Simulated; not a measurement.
# Cl6Cs2NaV, LDA: a self-consistent calculation at fixed positions

Program: an electronic-structure code (development build), plane waves with its own PAW datasets. The cell is a known structure type with other elements put in, then strained and with its atoms displaced. It was generated, and needn't be a real material.

## Input

Lengths are in Å, energies in eV and positions fractional. Keys for the starting density, mixing and convergence are left out.

```yaml
crystal:
  lattice:
    - [-0.011957, 5.428813, 5.42432]
    - [5.402021, -0.005558, 5.41792]
    - [5.407991, 5.428384, -0.011528]
  atoms:
    - { symbol: Cl, position: [0.762363, 0.281414, 0.219175] }
    - { symbol: Cl, position: [0.256711, 0.675753, 0.288644] }
    - { symbol: Cl, position: [0.305008, 0.701005, 0.721732] }
    - { symbol: Cl, position: [0.756141, 0.266009, 0.761306] }
    - { symbol: Cl, position: [0.276599, 0.264517, 0.7599] }
    - { symbol: Cl, position: [0.754201, 0.745126, 0.260995] }
    - { symbol: Cs, position: [0.205579, 0.279364, 0.277019] }
    - { symbol: Cs, position: [0.765767, 0.775588, 0.713976] }
    - { symbol: Na, position: [0.517129, 0.546243, 0.450669] }
    - { symbol: V, position: [0.991879, 0.010645, 0.010524] }
kpoints:
  mp_grid: { grid: [3, 3, 3], shift: [0.0, 0.5, 0.5] }
magnetization:
  spin_polarized: false
scf:
  occupations: { method: fermi_dirac }
  lower_state_search: "off"
hamiltonian:
  pseudopotentials: { kind: paw }
  xc: lda
basis:
  ecutwfc: 420
```

## Result

- Free energy: -21612.8987 eV per cell, -2161.2899 eV per atom (its zero depends on the PAW datasets)
- Energy extrapolated to zero smearing: -21612.7084 eV per cell
- Valence electrons: 82
- k-points at the start of the run: 14
- Spin: not polarised

Electrons near each atom are the smooth valence density's integral over a sphere (radii in Å: Cl 1.28, Cs 1.40, Na 1.40, V 1.40). The spheres may overlap, only waves up to 11 Å⁻¹ are summed, and the values aren't ionic charges.

| Atom | Electrons |
|---|---|
| Cl 1 | 6.11 |
| Cl 2 | 6.14 |
| Cl 3 | 6.13 |
| Cl 4 | 6.09 |
| Cl 5 | 6.08 |
| Cl 6 | 6.14 |
| Cs 7 | 6.66 |
| Cs 8 | 6.65 |
| Na 9 | 8.63 |
| V 10 | 11.34 |

Long-wave Fourier components of the smooth valence density, as the integral over the cell of the density times exp(-iG·r), in electrons:

| h k l | d, Å | Re | Im |
|---|---|---|---|
| 1 0 0 | 6.269 | 3.20 | 1.92 |
| 0 0 1 | 6.269 | -0.12 | -3.04 |
| 0 1 0 | 6.259 | -3.84 | 0.91 |
| 1 1 1 | 6.251 | 2.91 | 0.01 |
| 1 0 1 | 5.431 | 17.8 | 0.10 |
| 1 1 0 | 5.427 | 16.9 | -0.98 |
| 0 1 1 | 5.411 | 18.5 | -3.09 |
| 0 1 -1 | 3.841 | 15.3 | -10.3 |
| 1 0 -1 | 3.838 | 15.5 | 3.68 |
| 2 1 1 | 3.837 | 16.5 | 0.08 |
| 1 -1 0 | 3.835 | 17.0 | 8.49 |
| 1 1 2 | 3.831 | 15.7 | -2.78 |
| 1 2 1 | 3.825 | 15.1 | -3.47 |
| 1 1 -1 | 3.275 | 5.22 | 3.42 |

This state isn't known to be the ground state.
